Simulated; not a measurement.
# Tl, a composed functional: a self-consistent calculation at fixed positions

Program: an electronic-structure code (development build), plane waves with its own PAW datasets. The system is an isolated atom, molecule or cluster in a periodic box.

## Input

Lengths are in Å, energies in eV and positions fractional. Keys for the starting density, mixing and convergence are left out.

```yaml
crystal:
  lattice:
    - [8.511992, 0.0, 0.0]
    - [0.0, 8.511992, 0.0]
    - [0.0, 0.0, 8.511992]
  atoms:
    - { symbol: Tl, position: [0.5, 0.5, 0.5], spin: 1.0 }
kpoints:
  mp_grid: { grid: [1, 1, 1], shift: [0.0, 0.0, 0.0] }
magnetization:
  spin_polarized: true
scf:
  occupations: { method: fermi_dirac }
hamiltonian:
  pseudopotentials: { kind: paw }
  xc: { exchange: rpw86, correlation: lyp }
basis:
  ecutwfc: 420
```

## Result

- Free energy: -11510.4444 eV per cell, -11510.4444 eV per atom (its zero depends on the PAW datasets)
- Energy extrapolated to zero smearing: -11510.3093 eV per cell
- Valence electrons: 13
- k-points at the start of the run: 1
- Spin: collinear, with every site's spin moment under 0.01 μB

Electrons near each atom are the smooth valence density's integral over a sphere (radii in Å: Tl 1.40). The spheres may overlap, only waves up to 11 Å⁻¹ are summed, and the values aren't ionic charges.

| Atom | Electrons |
|---|---|
| Tl 1 | 11.10 |

Long-wave Fourier components of the smooth valence density, as its integral over the cell times exp(-iG·r), in electrons:

| h k l | d, Å | Re | Im |
|---|---|---|---|
| 0 0 1 | 8.512 | -11.8 | 0.00 |
| 0 1 0 | 8.512 | -11.8 | 0.00 |
| 1 0 0 | 8.512 | -11.8 | 0.00 |
| 0 1 1 | 6.019 | 10.8 | 0.00 |
| 0 1 -1 | 6.019 | 10.8 | 0.00 |
| 1 0 1 | 6.019 | 10.8 | 0.00 |
| 1 0 -1 | 6.019 | 10.8 | 0.00 |
| 1 1 0 | 6.019 | 10.8 | 0.00 |
| 1 -1 0 | 6.019 | 10.8 | 0.00 |
| 1 1 1 | 4.914 | -9.91 | 0.00 |
| 1 1 -1 | 4.914 | -9.91 | 0.00 |
| 1 -1 1 | 4.914 | -9.91 | 0.00 |
| 1 -1 -1 | 4.914 | -9.91 | 0.00 |
| 0 0 2 | 4.256 | 9.15 | 0.00 |

This state isn't known to be the ground state.
